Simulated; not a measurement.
# LiZnB, PBE: a self-consistent calculation at fixed positions

Program: an electronic-structure code (development build), plane waves with its own PAW datasets. The cell is a known structure type with other elements put in, then strained and with its atoms displaced. It was generated, and needn't be a real material.

## Input

Lengths are in Å, energies in eV and positions fractional. Keys for the starting density, mixing and convergence are left out.

```yaml
crystal:
  lattice:
    - [0.000281, 2.676383, 2.687476]
    - [2.599374, 0.026181, 2.661576]
    - [2.612605, 2.663714, 0.01295]
  atoms:
    - { symbol: Li, position: [0.742184, 0.756382, 0.745503] }
    - { symbol: Zn, position: [0.257939, 0.252522, 0.24267] }
    - { symbol: B, position: [0.000531, 0.992413, 0.01403] }
kpoints:
  mp_grid: { grid: [6, 6, 6], shift: [0.0, 0.0, 0.5] }
magnetization:
  spin_polarized: false
scf:
  occupations: { method: fermi_dirac }
  lower_state_search: "off"
hamiltonian:
  pseudopotentials: { kind: paw }
  xc: pbe
basis:
  ecutwfc: 420
```

## Result

- Free energy: -3678.3994 eV per cell, -1226.1331 eV per atom (its zero depends on the PAW datasets)
- Energy extrapolated to zero smearing: -3678.3749 eV per cell
- Valence electrons: 18
- k-points at the start of the run: 108
- Spin: not polarised

Electrons near each atom are the smooth valence density's integral over a sphere (radii in Å: Li 1.40, Zn 1.40, B 1.15). The spheres may overlap, only waves up to 11 Å⁻¹ are summed, and the values aren't ionic charges.

| Atom | Electrons |
|---|---|
| Li 1 | 3.24 |
| Zn 2 | 11.50 |
| B 3 | 2.59 |

Long-wave Fourier components of the smooth valence density, as its integral over the cell times exp(-iG·r), in electrons:

| h k l | d, Å | Re | Im |
|---|---|---|---|
| 1 1 1 | 3.067 | 1.63 | 6.53 |
| 1 0 0 | 3.066 | 0.87 | -6.59 |
| 0 0 1 | 3.048 | 1.70 | -6.69 |
| 0 1 0 | 3.027 | 1.30 | -6.48 |
| 1 1 0 | 2.668 | -8.50 | 0.55 |
| 1 0 1 | 2.657 | -8.50 | -0.21 |
| 0 1 1 | 2.606 | -8.42 | -0.26 |
| 2 1 1 | 1.896 | 7.78 | -0.31 |
| 0 1 -1 | 1.869 | 7.68 | -0.42 |
| 1 0 -1 | 1.869 | 7.67 | -0.52 |
| 1 1 2 | 1.865 | 7.69 | 0.21 |
| 1 2 1 | 1.859 | 7.67 | -0.21 |
| 1 -1 0 | 1.855 | 7.63 | -0.09 |
| 2 1 0 | 1.613 | 0.75 | 3.87 |

This state isn't known to be the ground state.
